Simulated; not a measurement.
# Se4CrNb2, PBE: a self-consistent calculation at fixed positions

Program: an electronic-structure code (development build), plane waves with its own PAW datasets. The cell is strained, with displaced atoms. It was generated, and needn't be a real material.

## Input

Lengths are in Å, energies in eV and positions fractional. Keys for the starting density, mixing and convergence are left out.

```yaml
crystal:
  lattice:
    - [-2.0e-05, 3.476152, 0.000874]
    - [3.970255, -1.73672, 5.488471]
    - [3.037538, -0.001397, -5.488776]
  atoms:
    - { symbol: Se, position: [0.622059, 0.280153, 0.009956] }
    - { symbol: Se, position: [0.368561, 0.719437, 0.039254] }
    - { symbol: Cr, position: [0.977756, 0.998896, 0.982068] }
    - { symbol: Se, position: [0.917098, 0.776714, 0.527028] }
    - { symbol: Se, position: [0.10563, 0.190459, 0.448399] }
    - { symbol: Nb, position: [0.287771, 0.511173, 0.305916] }
    - { symbol: Nb, position: [0.758439, 0.48838, 0.668361] }
kpoints:
  mp_grid: { grid: [5, 3, 3], shift: [0.5, 0.0, 0.0] }
magnetization:
  spin_polarized: false
scf:
  occupations: { method: fermi_dirac }
  lower_state_search: "off"
hamiltonian:
  pseudopotentials: { kind: paw }
  xc: pbe
total_charge: -1
basis:
  ecutwfc: 420
```

## Result

- Free energy: -34348.2822 eV per cell, -4906.8975 eV per atom (its zero depends on the PAW datasets)
- Energy extrapolated to zero smearing: -34348.1804 eV per cell
- Valence electrons: 105
- k-points at the start of the run: 23
- Spin: not polarised

Electrons near each atom are the smooth valence density's integral over a sphere (radii in Å: Se 1.40, Cr 1.40, Nb 1.40). The spheres may overlap, only waves up to 11 Å⁻¹ are summed, and the values aren't ionic charges.

| Atom | Electrons |
|---|---|
| Se 1 | 15.38 |
| Se 2 | 15.20 |
| Cr 3 | 13.35 |
| Se 4 | 15.48 |
| Se 5 | 15.27 |
| Nb 6 | 11.84 |
| Nb 7 | 11.57 |

Long-wave Fourier components of the smooth valence density, as its integral over the cell times exp(-iG·r), in electrons:

| h k l | d, Å | Re | Im |
|---|---|---|---|
| 0 1 0 | 6.131 | -7.02 | 0.83 |
| 0 0 1 | 5.678 | 3.78 | -5.80 |
| 0 1 -1 | 5.489 | 11.2 | -3.12 |
| 0 1 1 | 3.491 | 4.03 | 0.15 |
| 0 2 -1 | 3.360 | 7.23 | -0.98 |
| 1 0 0 | 3.345 | 11.5 | -0.26 |
| 1 -1 0 | 3.344 | 14.4 | -2.12 |
| 0 1 -2 | 3.134 | 6.40 | -5.90 |
| 0 2 0 | 3.066 | -15.7 | -3.82 |
| 1 0 -1 | 3.041 | -5.96 | -3.04 |
| 1 -1 1 | 3.039 | -1.75 | 4.06 |
| 0 0 2 | 2.839 | 38.6 | -2.75 |
| 1 -1 -1 | 2.746 | -32.8 | 4.91 |
| 1 0 1 | 2.746 | -36.8 | 4.77 |

This state isn't known to be the ground state.
